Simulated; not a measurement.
# CH4, a composed functional: a self-consistent calculation at fixed positions

Program: an electronic-structure code (development build), plane waves with its own PAW datasets. The system is an isolated atom, molecule or cluster in a periodic box.

## Input

Lengths are in Å, energies in eV and positions fractional. Keys for the starting density, mixing and convergence are left out.

```yaml
crystal:
  lattice:
    - [9.529895, 0.0, 0.0]
    - [0.0, 9.424653, 0.0]
    - [0.0, 0.0, 9.373238]
  atoms:
    - { symbol: C, position: [0.495363502, 0.498889957, 0.486353903] }
    - { symbol: H, position: [0.592856466, 0.529050426, 0.472755039] }
    - { symbol: H, position: [0.463641468, 0.411689962, 0.413948217] }
    - { symbol: H, position: [0.452146261, 0.474153558, 0.586051783] }
    - { symbol: H, position: [0.407143534, 0.588310038, 0.454662478] }
kpoints:
  mp_grid: { grid: [1, 1, 1], shift: [0, 0, 0] }
magnetization:
  spin_polarized: false
scf:
  occupations: { method: fixed }
hamiltonian:
  pseudopotentials: { kind: paw }
  xc: { preset: r2scan0, exx: 0.143 }
basis:
  ecutwfc: 500
```

## Result

- Free energy: -315.9381 eV per cell, -63.1876 eV per atom (its zero depends on the PAW datasets)
- Valence electrons: 8
- k-points at the start of the run: 1
- Spin: not polarised

Electrons near each atom are the smooth valence density's integral over a sphere (radii in Å: C 1.06, H 0.66). The spheres may overlap, only waves up to 11 Å⁻¹ are summed, and the values aren't ionic charges.

| Atom | Electrons |
|---|---|
| C 1 | 4.62 |
| H 2 | 1.02 |
| H 3 | 0.86 |
| H 4 | 0.93 |
| H 5 | 0.73 |

Long-wave Fourier components of the smooth valence density, as its integral over the cell times exp(-iG·r), in electrons:

| h k l | d, Å | Re | Im |
|---|---|---|---|
| 1 0 0 | 9.530 | -7.27 | -0.60 |
| 0 1 0 | 9.425 | -7.30 | 0.00 |
| 0 0 1 | 9.373 | -7.28 | -0.76 |
| 1 1 0 | 6.701 | 6.68 | 0.56 |
| 1 -1 0 | 6.701 | 6.61 | 0.40 |
| 1 0 1 | 6.683 | 6.57 | 1.17 |
| 1 0 -1 | 6.683 | 6.66 | -0.17 |
| 0 1 1 | 6.646 | 6.65 | 0.57 |
| 0 1 -1 | 6.646 | 6.66 | -0.68 |
| 1 1 1 | 5.451 | -6.06 | -0.99 |
| 1 1 -1 | 5.451 | -6.14 | 0.16 |
| 1 -1 1 | 5.451 | -6.03 | -0.90 |
| 1 -1 -1 | 5.451 | -6.02 | 0.15 |
| 2 0 0 | 4.765 | 5.45 | 1.01 |

This state isn't known to be the ground state.
